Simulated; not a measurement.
# Al2Ti6, PBE: a self-consistent calculation at fixed positions

Program: an electronic-structure code (development build), plane waves with its own PAW datasets. The cell is strained, with displaced atoms. It was generated, and needn't be a real material.

## Input

Lengths are in Å, energies in eV and positions fractional. Keys for the starting density, mixing and convergence are left out.

```yaml
crystal:
  lattice:
    - [3.129848, 5.058758, -0.114379]
    - [-6.068773, -0.110235, -0.044726]
    - [0.035998, -0.127083, 4.723377]
  atoms:
    - { symbol: Al, position: [0.688361, 0.32849, 0.216129] }
    - { symbol: Al, position: [0.358314, 0.670606, 0.78031] }
    - { symbol: Ti, position: [0.671249, 0.845033, 0.274011] }
    - { symbol: Ti, position: [0.800182, 0.667608, 0.760461] }
    - { symbol: Ti, position: [0.215125, 0.825134, 0.255292] }
    - { symbol: Ti, position: [0.295248, 0.156221, 0.772555] }
    - { symbol: Ti, position: [0.169908, 0.356658, 0.237565] }
    - { symbol: Ti, position: [0.834646, 0.180416, 0.750777] }
kpoints:
  mp_grid: { grid: [4, 4, 4], shift: [0.5, 0.0, 0.5] }
magnetization:
  spin_polarized: false
scf:
  occupations: { method: fermi_dirac }
  lower_state_search: "off"
hamiltonian:
  pseudopotentials: { kind: paw }
  xc: pbe
basis:
  ecutwfc: 420
```

## Result

- Free energy: -16074.1924 eV per cell, -2009.2741 eV per atom (its zero depends on the PAW datasets)
- Energy extrapolated to zero smearing: -16074.0217 eV per cell
- Valence electrons: 78
- k-points at the start of the run: 32
- Spin: not polarised

Electrons near each atom are the smooth valence density's integral over a sphere (radii in Å: Al 1.40, Ti 1.40). The spheres may overlap, only waves up to 11 Å⁻¹ are summed, and the values aren't ionic charges.

| Atom | Electrons |
|---|---|
| Al 1 | 2.20 |
| Al 2 | 2.30 |
| Ti 3 | 10.93 |
| Ti 4 | 10.83 |
| Ti 5 | 10.86 |
| Ti 6 | 10.83 |
| Ti 7 | 10.91 |
| Ti 8 | 10.88 |

Long-wave Fourier components of the smooth valence density, as its integral over the cell times exp(-iG·r), in electrons:

| h k l | d, Å | Re | Im |
|---|---|---|---|
| 1 -1 0 | 5.274 | 6.39 | 5.28 |
| 0 1 0 | 5.100 | 7.03 | 0.65 |
| 1 0 0 | 4.995 | 5.71 | -0.92 |
| 0 0 1 | 4.718 | 1.72 | 0.02 |
| 1 -1 -1 | 3.542 | -12.7 | -7.43 |
| 0 1 -1 | 3.538 | -14.1 | -3.09 |
| 1 0 -1 | 3.527 | 14.1 | -4.25 |
| 1 -1 1 | 3.491 | 14.2 | 4.19 |
| 0 1 1 | 3.393 | 11.9 | -1.58 |
| 1 0 1 | 3.340 | -12.7 | 0.38 |
| 1 -2 0 | 3.033 | -12.4 | -0.38 |
| 2 -1 0 | 2.967 | -11.9 | 4.34 |
| 1 1 0 | 2.874 | -12.7 | -4.18 |
| 2 -2 0 | 2.637 | -11.5 | -2.54 |

This state isn't known to be the ground state.
